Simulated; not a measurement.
# Ce2Hg4, PBE: a self-consistent calculation at fixed positions

Program: an electronic-structure code (development build), plane waves with its own PAW datasets. The cell matches entry 1525027 of the Crystallography Open Database, at 1.025 times its volume per atom.

## Input

Lengths are in Å, energies in eV and positions fractional. Keys for the starting density, mixing and convergence are left out.

```yaml
crystal:
  lattice:
    - [2.49168798, 4.31573265, 0.0]
    - [-2.49168798, 4.31573265, 3.56963798]
    - [4.98337596, 0.0, 3.56963798]
  atoms:
    - { symbol: Ce, position: [0.0, 0.0, 0.0] }
    - { symbol: Ce, position: [0.5, 0.5, 0.5] }
    - { symbol: Hg, position: [0.25, 0.4167, 0.0833] }
    - { symbol: Hg, position: [0.75, 0.9167, 0.5833] }
    - { symbol: Hg, position: [0.24995, 0.08335, 0.41665] }
    - { symbol: Hg, position: [0.74995, 0.58335, 0.91665] }
kpoints:
  mp_grid: { grid: [5, 3, 3], shift: [0.5, 0.5, 0.5] }
magnetization:
  spin_polarized: true
scf:
  occupations: { method: fermi_dirac, width: 0.0828 }
hamiltonian:
  pseudopotentials: { kind: paw }
  xc: pbe
basis:
  ecutwfc: 420
```

## Result

- Free energy: -68407.3946 eV per cell, -11401.2324 eV per atom (its zero depends on the PAW datasets)
- Energy extrapolated to zero smearing: -68407.2525 eV per cell
- Valence electrons: 104
- k-points at the start of the run: 23 (the crystal's symmetry wasn't imposed)
- Spin: collinear
- Total spin moment of the cell: about 2.8 μB

Electrons near each atom are the smooth valence density's integral over a sphere (radii in Å: Ce 1.40, Hg 1.40). The spheres may overlap, only waves up to 11 Å⁻¹ are summed, and the values aren't ionic charges. The spin moments are the program's own, from other spheres that don't overlap.

| Atom | Electrons | Spin moment, μB |
|---|---|---|
| Ce 1 | 9.31 | 1.13 |
| Ce 2 | 9.31 | 1.12 |
| Hg 3 | 18.67 | 0.01 |
| Hg 4 | 18.67 | 0.01 |
| Hg 5 | 18.67 | 0.01 |
| Hg 6 | 18.67 | 0.01 |

Long-wave Fourier components of the smooth valence density, as its integral over the cell times exp(-iG·r), in electrons:

| h k l | d, Å | Re | Im |
|---|---|---|---|
| 1 1 0 | 4.316 | -16.9 | 0.00 |
| 0 1 -1 | 4.316 | -17.0 | 0.01 |
| 1 0 1 | 4.316 | -17.0 | -0.01 |
| 0 1 1 | 3.570 | -45.0 | 0.00 |
| 1 2 1 | 2.751 | 30.8 | 0.00 |
| 1 0 -1 | 2.751 | 30.8 | 0.00 |
| 0 0 2 | 2.751 | 30.8 | 0.01 |
| 0 2 0 | 2.751 | 30.8 | -0.01 |
| 1 1 2 | 2.751 | 30.8 | 0.01 |
| 1 -1 0 | 2.751 | 30.8 | 0.01 |
| 1 2 -1 | 2.492 | 47.9 | -0.01 |
| 2 1 1 | 2.492 | 47.9 | 0.01 |
| 1 -1 2 | 2.492 | 47.9 | 0.03 |
| 2 2 0 | 2.158 | -13.0 | 0.00 |

This state isn't known to be the ground state. An open f shell has many self-consistent states, and a run often ends in a higher one.
